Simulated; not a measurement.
# Hg2Cd4As6, r2SCAN: a self-consistent calculation at fixed positions

Program: an electronic-structure code (development build), plane waves with its own PAW datasets. The cell is a slab in vacuum. It was generated, and needn't be a real material.

## Input

Lengths are in Å, energies in eV and positions fractional. Keys for the starting density, mixing and convergence are left out.

```yaml
crystal:
  lattice:
    - [6.222353, 0.0, 0.0]
    - [1.0023, -7.501447, 0.0]
    - [0.0, 0.0, 16.080884]
  atoms:
    - { symbol: Hg, position: [0.501475, 0.07187, 0.346907] }
    - { symbol: Hg, position: [0.808408, 0.514198, 0.248706] }
    - { symbol: Cd, position: [0.034226, 0.11901, 0.334156] }
    - { symbol: Cd, position: [0.813572, 0.512536, 0.058081] }
    - { symbol: Cd, position: [0.58853, 0.941393, 0.137418] }
    - { symbol: Cd, position: [0.258575, 0.485622, 0.262077] }
    - { symbol: As, position: [0.11704, 0.710844, 0.04716] }
    - { symbol: As, position: [0.033869, 0.221807, 0.076194] }
    - { symbol: As, position: [0.976363, 0.015976, 0.188779] }
    - { symbol: As, position: [0.436024, 0.491007, 0.040098] }
    - { symbol: As, position: [0.32704, 0.291231, 0.130677] }
    - { symbol: As, position: [0.273233, 0.783597, 0.175266] }
kpoints:
  mp_grid: { grid: [3, 3, 1], shift: [0.0, 0.5, 0.0] }
magnetization:
  spin_polarized: false
scf:
  occupations: { method: fermi_dirac }
  lower_state_search: "off"
hamiltonian:
  pseudopotentials: { kind: paw }
  xc: r2scan
basis:
  ecutwfc: 500
```

## Result

- Free energy: -89911.3839 eV per cell, -7492.6153 eV per atom (its zero depends on the PAW datasets)
- Energy extrapolated to zero smearing: -89911.3097 eV per cell
- Valence electrons: 210
- k-points at the start of the run: 5
- Spin: not polarised

Electrons near each atom are the smooth valence density's integral over a sphere (radii in Å: Hg 1.40, Cd 1.40, As 1.40). The spheres may overlap, only waves up to 11 Å⁻¹ are summed, and the values aren't ionic charges.

| Atom | Electrons |
|---|---|
| Hg 1 | 18.51 |
| Hg 2 | 18.53 |
| Cd 3 | 18.70 |
| Cd 4 | 18.97 |
| Cd 5 | 18.71 |
| Cd 6 | 18.75 |
| As 7 | 14.13 |
| As 8 | 14.38 |
| As 9 | 14.22 |
| As 10 | 14.33 |
| As 11 | 14.49 |
| As 12 | 14.27 |

Long-wave Fourier components of the smooth valence density, as its integral over the cell times exp(-iG·r), in electrons:

| h k l | d, Å | Re | Im |
|---|---|---|---|
| 0 0 1 | 16.081 | 72.4 | -147 |
| 0 0 2 | 8.040 | -29.0 | -55.8 |
| 0 1 0 | 7.501 | -9.41 | -14.9 |
| 0 1 1 | 6.798 | -44.3 | 8.47 |
| 0 1 -1 | 6.798 | -17.7 | 17.5 |
| 1 0 0 | 6.168 | 12.8 | -19.5 |
| 1 0 1 | 5.758 | -8.22 | -13.4 |
| 1 0 -1 | 5.758 | 22.0 | 3.95 |
| 0 1 2 | 5.485 | 1.53 | 22.4 |
| 0 1 -2 | 5.485 | -34.0 | -11.9 |
| 0 0 3 | 5.360 | 15.1 | -27.8 |
| 1 1 0 | 5.107 | -5.40 | -7.55 |
| 1 0 2 | 4.894 | -7.27 | 4.36 |
| 1 0 -2 | 4.894 | 1.17 | 9.65 |

This state isn't known to be the ground state.
